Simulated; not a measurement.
# PbF6Cd, PBE with spin-orbit coupling: a self-consistent calculation at fixed positions

Program: an electronic-structure code (development build), plane waves with its own PAW datasets. The cell is a known structure type with other elements put in, at an estimated volume. It was generated, and needn't be a real material.

## Input

Lengths are in Å, energies in eV and positions fractional. Keys for the starting density, mixing and convergence are left out.

```yaml
crystal:
  lattice:
    - [2.718963, 4.709379, 0.0]
    - [-2.718963, 4.709379, 0.0]
    - [0.0, -3.139582, 4.923013]
  atoms:
    - { symbol: Pb, position: [0.5, 0.5, 0.5] }
    - { symbol: F, position: [0.239, 0.619, 0.76] }
    - { symbol: F, position: [0.902, 0.239, 0.76] }
    - { symbol: F, position: [0.619, 0.902, 0.76] }
    - { symbol: F, position: [0.761, 0.381, 0.24] }
    - { symbol: F, position: [0.098, 0.761, 0.24] }
    - { symbol: F, position: [0.381, 0.098, 0.24] }
    - { symbol: Cd, position: [0.0, 0.0, 0.0] }
kpoints:
  mp_grid: { grid: [4, 4, 4], shift: [0.0, 0.0, 0.5] }
magnetization:
  noncollinear: true
  spin_orbit: true
scf:
  occupations: { method: fermi_dirac, width: 0.012 }
hamiltonian:
  pseudopotentials: { kind: paw_fr }
  xc: pbe
basis:
  ecutwfc: 420
```

## Result

- Free energy: -25050.3661 eV per cell, -3131.2958 eV per atom (its zero depends on the PAW datasets)
- Energy extrapolated to zero smearing: -25050.3661 eV per cell
- Valence electrons: 76
- k-points at the start of the run: 64 (the crystal's symmetry wasn't imposed)
- Spin: spinor wavefunctions, with every site's spin moment under 0.01 μB

Electrons near each atom are the smooth valence density's integral over a sphere (radii in Å: Pb 1.40, F 0.96, Cd 1.40). The spheres may overlap, only waves up to 11 Å⁻¹ are summed, and the values aren't ionic charges.

| Atom | Electrons |
|---|---|
| Pb 1 | 11.79 |
| F 2 | 6.67 |
| F 3 | 6.67 |
| F 4 | 6.67 |
| F 5 | 6.67 |
| F 6 | 6.67 |
| F 7 | 6.67 |
| Cd 8 | 19.16 |

Long-wave Fourier components of the smooth valence density, as its integral over the cell times exp(-iG·r), in electrons:

| h k l | d, Å | Re | Im |
|---|---|---|---|
| 0 0 1 | 4.923 | 8.79 | 0.00 |
| 0 1 0 | 4.487 | 8.29 | 0.00 |
| 1 0 0 | 4.487 | 8.29 | 0.00 |
| 1 1 -1 | 4.487 | 8.29 | 0.00 |
| 1 1 0 | 3.971 | 27.9 | 0.00 |
| 0 1 -1 | 3.971 | 27.9 | 0.00 |
| 1 0 -1 | 3.971 | 27.9 | 0.00 |
| 0 1 1 | 2.906 | 17.6 | 0.00 |
| 1 0 1 | 2.906 | 17.6 | 0.00 |
| 1 1 -2 | 2.906 | 17.6 | 0.00 |
| 1 -1 0 | 2.719 | 4.28 | 0.00 |
| 1 2 -1 | 2.719 | 4.28 | 0.00 |
| 2 1 -1 | 2.719 | 4.28 | 0.00 |
| 1 1 1 | 2.502 | 4.54 | 0.00 |

This state isn't known to be the ground state.
